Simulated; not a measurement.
# EuN4H12, PBE: a self-consistent calculation at fixed positions

Program: an electronic-structure code (development build), plane waves with its own PAW datasets. The system is an isolated atom, molecule or cluster in a periodic box.

## Input

Lengths are in Å, energies in eV and positions fractional. Keys for the starting density, mixing and convergence are left out.

```yaml
crystal:
  lattice:
    - [17.11501, 0.0, 0.0]
    - [0.0, 17.11501, 0.0]
    - [0.0, 0.0, 17.11501]
  atoms:
    - { symbol: Eu, position: [0.5, 0.5, 0.5] }
    - { symbol: "N", position: [0.593670874, 0.593670874, 0.593670874] }
    - { symbol: H, position: [0.583358833, 0.583358833, 0.651455848] }
    - { symbol: H, position: [0.651455848, 0.583358833, 0.583358833] }
    - { symbol: H, position: [0.583358833, 0.651455848, 0.583358833] }
    - { symbol: "N", position: [0.593670874, 0.406329126, 0.406329126] }
    - { symbol: H, position: [0.628756843, 0.371243157, 0.439340172] }
    - { symbol: H, position: [0.560659828, 0.371243157, 0.371243157] }
    - { symbol: H, position: [0.628756843, 0.439340172, 0.371243157] }
    - { symbol: "N", position: [0.406329126, 0.593670874, 0.406329126] }
    - { symbol: H, position: [0.371243157, 0.628756843, 0.439340172] }
    - { symbol: H, position: [0.439340172, 0.628756843, 0.371243157] }
    - { symbol: H, position: [0.371243157, 0.560659828, 0.371243157] }
    - { symbol: "N", position: [0.406329126, 0.406329126, 0.593670874] }
    - { symbol: H, position: [0.416641167, 0.416641167, 0.651455848] }
    - { symbol: H, position: [0.348544152, 0.416641167, 0.583358833] }
    - { symbol: H, position: [0.416641167, 0.348544152, 0.583358833] }
kpoints:
  mp_grid: { grid: [1, 1, 1], shift: [0.0, 0.0, 0.0] }
magnetization:
  spin_polarized: false
scf:
  occupations: { method: gaussian, width: 0.0668 }
  lower_state_search: "off"
hamiltonian:
  pseudopotentials: { kind: paw }
  xc: pbe
basis:
  ecutwfc: 420
```

## Result

- Free energy: -10489.1834 eV per cell, -617.0108 eV per atom (its zero depends on the PAW datasets)
- Energy extrapolated to zero smearing: -10489.1366 eV per cell
- Valence electrons: 49
- k-points at the start of the run: 1
- Spin: not polarised

Electrons near each atom are the smooth valence density's integral over a sphere (radii in Å: Eu 1.40, N 1.02, H 0.66). The spheres may overlap, only waves up to 11 Å⁻¹ are summed, and the values aren't ionic charges.

| Atom | Electrons |
|---|---|
| Eu 1 | 14.74 |
| N 2 | 5.45 |
| H 3 | 0.95 |
| H 4 | 0.95 |
| H 5 | 0.95 |
| N 6 | 5.45 |
| H 7 | 0.95 |
| H 8 | 0.95 |
| H 9 | 0.95 |
| N 10 | 5.45 |
| H 11 | 0.95 |
| H 12 | 0.95 |
| H 13 | 0.95 |
| N 14 | 5.45 |
| H 15 | 0.95 |
| H 16 | 0.95 |
| H 17 | 0.95 |

Long-wave Fourier components of the smooth valence density, as its integral over the cell times exp(-iG·r), in electrons:

| h k l | d, Å | Re | Im |
|---|---|---|---|
| 0 0 1 | 17.115 | -42.1 | -0.01 |
| 0 1 0 | 17.115 | -42.1 | 0.00 |
| 1 0 0 | 17.115 | -42.1 | 0.00 |
| 0 1 1 | 12.102 | 36.4 | 0.00 |
| 0 1 -1 | 12.102 | 36.4 | 0.00 |
| 1 0 1 | 12.102 | 36.4 | 0.00 |
| 1 0 -1 | 12.102 | 36.4 | 0.00 |
| 1 1 0 | 12.102 | 36.4 | 0.00 |
| 1 -1 0 | 12.102 | 36.4 | 0.00 |
| 1 1 1 | 9.881 | -31.9 | -5.44 |
| 1 1 -1 | 9.881 | -31.9 | 5.44 |
| 1 -1 1 | 9.881 | -31.9 | 5.47 |
| 1 -1 -1 | 9.881 | -31.9 | -5.47 |
| 0 0 2 | 8.557 | 25.3 | 0.02 |

A later search on this cell and these settings reached a state 4.1 meV per atom lower, so the state above isn't the ground state.
